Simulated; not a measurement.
# Au3CsS2, PBE: a self-consistent calculation at fixed positions

Program: an electronic-structure code (development build), plane waves with its own PAW datasets. The cell is a known structure type with other elements put in, then strained and with its atoms displaced. It was generated, and needn't be a real material.

## Input

Lengths are in Å, energies in eV and positions fractional. Keys for the starting density, mixing and convergence are left out.

```yaml
crystal:
  lattice:
    - [6.048245, 0.013764, -0.020677]
    - [-3.012203, 5.32779, 0.039552]
    - [-0.017673, 0.028832, 5.176568]
  atoms:
    - { symbol: Au, position: [0.505688, 0.983206, 0.039308] }
    - { symbol: Au, position: [0.069246, 0.529378, 0.004699] }
    - { symbol: Au, position: [0.504396, 0.505691, 0.002225] }
    - { symbol: Cs, position: [0.004571, 0.992104, 0.490362] }
    - { symbol: S, position: [0.693095, 0.32093, 0.362633] }
    - { symbol: S, position: [0.350745, 0.692112, 0.689188] }
kpoints:
  mp_grid: { grid: [4, 4, 4], shift: [0.0, 0.0, 0.0] }
magnetization:
  spin_polarized: false
scf:
  occupations: { method: methfessel_paxton, width: 0.1285 }
  lower_state_search: "off"
hamiltonian:
  pseudopotentials: { kind: paw }
  xc: pbe
basis:
  ecutwfc: 420
```

## Result

- Free energy: -46924.5725 eV per cell, -7820.7621 eV per atom (its zero depends on the PAW datasets)
- Energy extrapolated to zero smearing: -46924.5725 eV per cell
- Valence electrons: 78
- k-points at the start of the run: 36
- Spin: not polarised

Electrons near each atom are the smooth valence density's integral over a sphere (radii in Å: Au 1.40, Cs 1.40, S 1.32). The spheres may overlap, only waves up to 11 Å⁻¹ are summed, and the values aren't ionic charges.

| Atom | Electrons |
|---|---|
| Au 1 | 17.85 |
| Au 2 | 17.93 |
| Au 3 | 17.79 |
| Cs 4 | 6.69 |
| S 5 | 5.16 |
| S 6 | 5.53 |

Long-wave Fourier components of the smooth valence density, as the integral over the cell of the density times exp(-iG·r), in electrons:

| h k l | d, Å | Re | Im |
|---|---|---|---|
| 0 1 0 | 5.334 | -13.5 | 5.64 |
| 1 0 0 | 5.272 | -15.9 | -5.28 |
| 1 -1 0 | 5.251 | -15.1 | 6.42 |
| 0 0 1 | 5.176 | 36.7 | -4.23 |
| 0 1 1 | 3.736 | -21.7 | 2.04 |
| 1 -1 -1 | 3.708 | -10.6 | 2.92 |
| 1 0 -1 | 3.694 | -22.1 | -7.82 |
| 0 1 -1 | 3.694 | -11.8 | 8.03 |
| 1 0 1 | 3.692 | -12.2 | -3.93 |
| 1 -1 1 | 3.666 | -18.5 | 9.52 |
| 1 1 0 | 3.072 | -1.39 | 4.49 |
| 1 -2 0 | 3.059 | -3.46 | 0.91 |
| 2 -1 0 | 3.024 | -1.39 | 4.11 |
| 0 2 0 | 2.667 | 29.8 | -1.89 |

This state isn't known to be the ground state.
